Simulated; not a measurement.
# Se6Ga6, PBE: a self-consistent calculation at fixed positions

Program: an electronic-structure code (development build), plane waves with its own PAW datasets. The cell is a known structure type with other elements put in, at an estimated volume. It was generated, and needn't be a real material.

## Input

Lengths are in Å, energies in eV and positions fractional. Keys for the starting density, mixing and convergence are left out.

```yaml
crystal:
  lattice:
    - [0.0, 3.852243, 0.0]
    - [8.222275, -1.926121, 0.0]
    - [-2.464179, 0.0, -9.568982]
  atoms:
    - { symbol: Se, position: [0.45971, 0.91942, 0.17264] }
    - { symbol: Se, position: [0.54029, 0.08058, 0.82736] }
    - { symbol: Se, position: [0.15659, 0.31318, 0.55126] }
    - { symbol: Se, position: [0.84341, 0.68682, 0.44874] }
    - { symbol: Ga, position: [0.75885, 0.5177, 0.1994] }
    - { symbol: Ga, position: [0.24115, 0.4823, 0.8006] }
    - { symbol: Ga, position: [0.43676, 0.87352, 0.4173] }
    - { symbol: Ga, position: [0.56324, 0.12648, 0.5827] }
    - { symbol: Se, position: [0.15828, 0.31656, 0.17774] }
    - { symbol: Se, position: [0.84172, 0.68344, 0.82226] }
    - { symbol: Ga, position: [0.86261, 0.72522, 0.0809] }
    - { symbol: Ga, position: [0.13739, 0.27478, 0.9191] }
kpoints:
  mp_grid: { grid: [5, 3, 2], shift: [0.0, 0.5, 0.5] }
magnetization:
  spin_polarized: false
scf:
  occupations: { method: fermi_dirac }
  lower_state_search: "off"
hamiltonian:
  pseudopotentials: { kind: paw }
  xc: pbe
basis:
  ecutwfc: 420
```

## Result

- Free energy: -55519.1727 eV per cell, -4626.5977 eV per atom (its zero depends on the PAW datasets)
- Energy extrapolated to zero smearing: -55519.1725 eV per cell
- Valence electrons: 174
- k-points at the start of the run: 15
- Spin: not polarised

Electrons near each atom are the smooth valence density's integral over a sphere (radii in Å: Se 1.40, Ga 1.40). The spheres may overlap, only waves up to 11 Å⁻¹ are summed, and the values aren't ionic charges.

| Atom | Electrons |
|---|---|
| Se 1 | 15.03 |
| Se 2 | 15.03 |
| Se 3 | 15.01 |
| Se 4 | 15.01 |
| Ga 5 | 12.15 |
| Ga 6 | 12.15 |
| Ga 7 | 12.10 |
| Ga 8 | 12.10 |
| Se 9 | 15.02 |
| Se 10 | 15.02 |
| Ga 11 | 12.14 |
| Ga 12 | 12.14 |

Long-wave Fourier components of the smooth valence density, as its integral over the cell times exp(-iG·r), in electrons:

| h k l | d, Å | Re | Im |
|---|---|---|---|
| 0 0 1 | 9.569 | 6.57 | 0.00 |
| 0 1 0 | 7.963 | -8.43 | 0.00 |
| 0 1 -1 | 7.045 | -27.0 | 0.00 |
| 0 1 1 | 5.485 | 11.4 | 0.00 |
| 0 0 2 | 4.785 | -5.24 | 0.00 |
| 0 1 -2 | 4.644 | 25.5 | 0.00 |
| 0 2 -1 | 4.052 | -27.8 | 0.00 |
| 0 2 0 | 3.981 | -21.1 | 0.00 |
| 1 0 0 | 3.744 | -1.16 | 0.00 |
| 1 -1 0 | 3.744 | -1.16 | 0.00 |
| 0 1 2 | 3.713 | -7.52 | 0.00 |
| 1 -1 1 | 3.558 | 4.44 | 0.00 |
| 1 0 -1 | 3.558 | 4.44 | 0.00 |
| 0 2 -2 | 3.523 | -52.1 | 0.00 |

This state isn't known to be the ground state.
